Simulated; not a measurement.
# Tb2As4Cu2, PBE: a self-consistent calculation at fixed positions

Program: an electronic-structure code (development build), plane waves with its own PAW datasets. The cell is a slab in vacuum. It was generated, and needn't be a real material.

## Input

Lengths are in Å, energies in eV and positions fractional. Keys for the starting density, mixing and convergence are left out.

```yaml
crystal:
  lattice:
    - [9.766441, 0.0, 0.0]
    - [0.033416, -3.842118, 0.0]
    - [0.0, 0.0, 12.596703]
  atoms:
    - { symbol: Tb, position: [0.240191, 0.245124, 0.072199] }
    - { symbol: Tb, position: [0.733629, 0.739397, 0.252185] }
    - { symbol: As, position: [0.990267, 0.225087, 0.209421] }
    - { symbol: As, position: [0.981039, 0.792944, 0.06036] }
    - { symbol: As, position: [0.354703, 0.729757, 0.218463] }
    - { symbol: As, position: [0.634922, 0.27619, 0.054193] }
    - { symbol: Cu, position: [0.508494, 0.151793, 0.22904] }
    - { symbol: Cu, position: [0.501703, 0.714072, 0.054006] }
kpoints:
  mp_grid: { grid: [2, 5, 1], shift: [0.0, 0.0, 0.0] }
magnetization:
  spin_polarized: false
scf:
  occupations: { method: fermi_dirac }
  lower_state_search: "off"
hamiltonian:
  pseudopotentials: { kind: paw }
  xc: pbe
basis:
  ecutwfc: 420
```

## Result

- Free energy: -52552.7305 eV per cell, -6569.0913 eV per atom (its zero depends on the PAW datasets)
- Energy extrapolated to zero smearing: -52551.8546 eV per cell
- Valence electrons: 136
- k-points at the start of the run: 6
- Spin: not polarised

Electrons near each atom are the smooth valence density's integral over a sphere (radii in Å: Tb 1.40, As 1.40, Cu 1.40). The spheres may overlap, only waves up to 11 Å⁻¹ are summed, and the values aren't ionic charges.

| Atom | Electrons |
|---|---|
| Tb 1 | 16.86 |
| Tb 2 | 16.82 |
| As 3 | 13.90 |
| As 4 | 13.84 |
| As 5 | 14.13 |
| As 6 | 14.14 |
| Cu 7 | 18.67 |
| Cu 8 | 18.76 |

Long-wave Fourier components of the smooth valence density, as its integral over the cell times exp(-iG·r), in electrons:

| h k l | d, Å | Re | Im |
|---|---|---|---|
| 0 0 1 | 12.597 | 70.2 | -89.8 |
| 1 0 0 | 9.766 | -27.4 | 3.07 |
| 1 0 1 | 7.718 | -7.99 | 12.5 |
| 1 0 -1 | 7.718 | -17.0 | -23.8 |
| 0 0 2 | 6.298 | -13.8 | -58.2 |
| 1 0 2 | 5.293 | -4.67 | -0.72 |
| 1 0 -2 | 5.293 | 12.9 | -16.3 |
| 2 0 0 | 4.883 | 24.1 | -2.98 |
| 2 0 1 | 4.553 | 21.5 | -22.1 |
| 2 0 -1 | 4.553 | 12.7 | 5.51 |
| 0 0 3 | 4.199 | 1.92 | -1.03 |
| 2 0 2 | 3.859 | -0.30 | -30.1 |
| 2 0 -2 | 3.859 | 4.22 | -0.46 |
| 1 0 3 | 3.857 | -17.6 | 2.39 |

This state isn't known to be the ground state.
